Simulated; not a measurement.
# La2F8Ta2, PBE: a self-consistent calculation at fixed positions

Program: an electronic-structure code (development build), plane waves with its own PAW datasets. The cell is a known structure type with other elements put in, at an estimated volume. It was generated, and needn't be a real material.

## Input

Lengths are in Å, energies in eV and positions fractional. Keys for the starting density, mixing and convergence are left out.

```yaml
crystal:
  lattice:
    - [-0.384625, 0.0, 5.405467]
    - [5.790674, 0.0, 0.0]
    - [2.703025, 5.995766, 2.702734]
  atoms:
    - { symbol: La, position: [0.6206, 0.3706, 0.2588] }
    - { symbol: La, position: [0.3794, 0.6294, 0.7412] }
    - { symbol: F, position: [0.0182, 0.202, 0.0678] }
    - { symbol: F, position: [0.414, 0.7302, 0.0678] }
    - { symbol: F, position: [0.9818, 0.798, 0.9322] }
    - { symbol: F, position: [0.586, 0.2698, 0.9322] }
    - { symbol: F, position: [0.2853, 0.9406, 0.4072] }
    - { symbol: F, position: [0.8075, 0.6522, 0.4072] }
    - { symbol: F, position: [0.7147, 0.0594, 0.5928] }
    - { symbol: F, position: [0.1925, 0.3478, 0.5928] }
    - { symbol: Ta, position: [0.1463, 0.8963, 0.2074] }
    - { symbol: Ta, position: [0.8537, 0.1037, 0.7926] }
kpoints:
  mp_grid: { grid: [4, 4, 3], shift: [0.5, 0.5, 0.0] }
magnetization:
  spin_polarized: false
scf:
  occupations: { method: fermi_dirac }
  lower_state_search: "off"
hamiltonian:
  pseudopotentials: { kind: paw }
  xc: pbe
basis:
  ecutwfc: 420
```

## Result

- Free energy: -38833.3338 eV per cell, -3236.1111 eV per atom (its zero depends on the PAW datasets)
- Energy extrapolated to zero smearing: -38833.1042 eV per cell
- Valence electrons: 104
- k-points at the start of the run: 24
- Spin: not polarised

Electrons near each atom are the smooth valence density's integral over a sphere (radii in Å: La 1.40, F 0.96, Ta 1.40). The spheres may overlap, only waves up to 11 Å⁻¹ are summed, and the values aren't ionic charges.

| Atom | Electrons |
|---|---|
| La 1 | 8.22 |
| La 2 | 8.22 |
| F 3 | 6.76 |
| F 4 | 6.76 |
| F 5 | 6.76 |
| F 6 | 6.76 |
| F 7 | 6.78 |
| F 8 | 6.78 |
| F 9 | 6.78 |
| F 10 | 6.78 |
| Ta 11 | 11.79 |
| Ta 12 | 11.79 |

Long-wave Fourier components of the smooth valence density, as its integral over the cell times exp(-iG·r), in electrons:

| h k l | d, Å | Re | Im |
|---|---|---|---|
| 0 0 1 | 5.996 | 6.81 | 0.00 |
| 0 1 1 | 5.204 | 12.4 | 0.00 |
| 0 1 0 | 5.204 | 12.4 | 0.00 |
| 1 0 1 | 4.928 | -4.89 | 0.00 |
| 1 0 0 | 4.928 | 4.89 | 0.00 |
| 1 -1 1 | 3.381 | -25.7 | 0.00 |
| 1 -1 -1 | 3.381 | 25.7 | 0.00 |
| 0 1 2 | 3.287 | -7.17 | 0.00 |
| 0 1 -1 | 3.287 | -7.18 | 0.00 |
| 1 1 0 | 3.218 | 22.1 | 0.00 |
| 1 1 2 | 3.218 | -22.1 | 0.00 |
| 1 0 2 | 3.214 | -10.5 | 0.00 |
| 1 0 -1 | 3.214 | 10.5 | 0.00 |
| 0 0 2 | 2.998 | 3.32 | 0.00 |

This state isn't known to be the ground state.
